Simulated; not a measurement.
# As4LiFe6, r2SCAN: a self-consistent calculation at fixed positions

Program: an electronic-structure code (development build), plane waves with its own PAW datasets. The cell is a known structure type with other elements put in, then strained and with its atoms displaced. It was generated, and needn't be a real material.

## Input

Lengths are in Å, energies in eV and positions fractional. Keys for the starting density, mixing and convergence are left out.

```yaml
crystal:
  lattice:
    - [5.295206, 0.040701, 0.120833]
    - [-2.612355, 4.31303, -0.114651]
    - [0.133461, -2.970264, 6.841768]
  atoms:
    - { symbol: As, position: [0.310934, 0.635446, 0.987359] }
    - { symbol: As, position: [0.596562, 0.253858, 0.994242] }
    - { symbol: Li, position: [0.976797, 0.975088, 0.983841] }
    - { symbol: Fe, position: [0.661261, 0.794661, 0.333377] }
    - { symbol: Fe, position: [0.60058, 0.181569, 0.290194] }
    - { symbol: Fe, position: [0.139697, 0.702946, 0.308853] }
    - { symbol: Fe, position: [0.387554, 0.277254, 0.668735] }
    - { symbol: Fe, position: [0.820491, 0.265314, 0.658949] }
    - { symbol: Fe, position: [0.413209, 0.746035, 0.671964] }
    - { symbol: As, position: [0.066933, 0.165194, 0.39729] }
    - { symbol: As, position: [0.89274, 0.824691, 0.656511] }
kpoints:
  mp_grid: { grid: [4, 5, 3], shift: [0.0, 0.5, 0.0] }
magnetization:
  spin_polarized: false
scf:
  occupations: { method: fermi_dirac }
  lower_state_search: "off"
hamiltonian:
  pseudopotentials: { kind: paw }
  xc: r2scan
basis:
  ecutwfc: 500
```

## Result

- Free energy: -46570.5020 eV per cell, -4233.6820 eV per atom (its zero depends on the PAW datasets)
- Energy extrapolated to zero smearing: -46570.1763 eV per cell
- Valence electrons: 159
- k-points at the start of the run: 31
- Spin: not polarised

Electrons near each atom are the smooth valence density's integral over a sphere (radii in Å: As 1.40, Li 1.40, Fe 1.40). The spheres may overlap, only waves up to 11 Å⁻¹ are summed, and the values aren't ionic charges.

| Atom | Electrons |
|---|---|
| As 1 | 14.13 |
| As 2 | 14.11 |
| Li 3 | 2.80 |
| Fe 4 | 16.52 |
| Fe 5 | 15.85 |
| Fe 6 | 15.67 |
| Fe 7 | 16.01 |
| Fe 8 | 15.98 |
| Fe 9 | 15.95 |
| As 10 | 15.09 |
| As 11 | 14.34 |

Long-wave Fourier components of the smooth valence density, as its integral over the cell times exp(-iG·r), in electrons:

| h k l | d, Å | Re | Im |
|---|---|---|---|
| 0 0 1 | 6.799 | -27.5 | 2.44 |
| 1 0 0 | 4.465 | -17.3 | 4.16 |
| 1 -1 0 | 4.331 | -13.2 | 8.61 |
| 0 1 -1 | 4.259 | -20.6 | 6.96 |
| 1 -1 1 | 4.184 | -17.1 | 2.95 |
| 1 0 -1 | 4.114 | -18.3 | -2.30 |
| 0 1 0 | 3.952 | 6.94 | -1.83 |
| 1 0 1 | 3.440 | -11.4 | -11.0 |
| 0 0 2 | 3.399 | -22.0 | -3.68 |
| 0 1 -2 | 3.343 | -0.90 | -15.2 |
| 1 -1 -1 | 3.283 | -12.7 | -16.0 |
| 1 -1 2 | 3.098 | -0.17 | 4.82 |
| 1 0 -2 | 2.998 | -0.05 | -15.3 |
| 0 1 1 | 2.933 | -5.44 | -7.63 |

This state isn't known to be the ground state.
